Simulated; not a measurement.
# B2I6, RPBE: a self-consistent calculation at fixed positions

Program: an electronic-structure code (development build), plane waves with its own PAW datasets. The cell is a known structure type with other elements put in, then strained and with its atoms displaced. It was generated, and needn't be a real material.

## Input

Lengths are in Å, energies in eV and positions fractional. Keys for the starting density, mixing and convergence are left out.

```yaml
crystal:
  lattice:
    - [7.265963, -0.151629, -0.126701]
    - [-3.764296, 6.068292, 0.188732]
    - [-0.134902, 0.154149, 7.739884]
  atoms:
    - { symbol: B, position: [0.294862, 0.656452, 0.281648] }
    - { symbol: B, position: [0.661535, 0.340929, 0.739767] }
    - { symbol: I, position: [0.041529, 0.340862, 0.238485] }
    - { symbol: I, position: [0.691454, 0.054845, 0.755803] }
    - { symbol: I, position: [0.637197, 0.67689, 0.254395] }
    - { symbol: I, position: [0.924708, 0.628155, 0.786282] }
    - { symbol: I, position: [0.331319, 0.938895, 0.255896] }
    - { symbol: I, position: [0.333219, 0.290083, 0.755533] }
kpoints:
  mp_grid: { grid: [3, 3, 3], shift: [0.0, 0.5, 0.5] }
magnetization:
  spin_polarized: false
scf:
  occupations: { method: cold, width: 0.0849 }
  lower_state_search: "off"
hamiltonian:
  pseudopotentials: { kind: paw }
  xc: rpbe
basis:
  ecutwfc: 420
```

## Result

- Free energy: -45445.5639 eV per cell, -5680.6955 eV per atom (its zero depends on the PAW datasets)
- Energy extrapolated to zero smearing: -45445.5639 eV per cell
- Valence electrons: 108
- k-points at the start of the run: 14
- Spin: not polarised

Electrons near each atom are the smooth valence density's integral over a sphere (radii in Å: B 1.15, I 1.40). The spheres may overlap, only waves up to 11 Å⁻¹ are summed, and the values aren't ionic charges.

| Atom | Electrons |
|---|---|
| B 1 | 3.05 |
| B 2 | 2.94 |
| I 3 | 15.22 |
| I 4 | 15.15 |
| I 5 | 15.09 |
| I 6 | 15.31 |
| I 7 | 15.34 |
| I 8 | 15.13 |

Long-wave Fourier components of the smooth valence density, as its integral over the cell times exp(-iG·r), in electrons:

| h k l | d, Å | Re | Im |
|---|---|---|---|
| 0 0 1 | 7.732 | 4.02 | -0.32 |
| 1 -1 0 | 6.324 | -3.87 | 1.32 |
| 1 0 0 | 6.094 | -4.14 | 2.05 |
| 0 1 0 | 5.985 | -3.52 | -2.27 |
| 1 -1 -1 | 5.020 | -18.3 | -4.07 |
| 0 1 1 | 4.826 | 15.2 | 1.07 |
| 1 0 -1 | 4.805 | 19.4 | -0.33 |
| 1 -1 1 | 4.779 | 16.4 | 0.57 |
| 1 0 1 | 4.768 | -11.6 | 3.55 |
| 0 1 -1 | 4.644 | -19.6 | -1.04 |
| 0 0 2 | 3.866 | -74.7 | 7.36 |
| 2 -1 0 | 3.629 | -20.7 | 0.69 |
| 1 -2 0 | 3.560 | -33.0 | 4.11 |
| 1 1 0 | 3.436 | -30.0 | -5.93 |

This state isn't known to be the ground state.
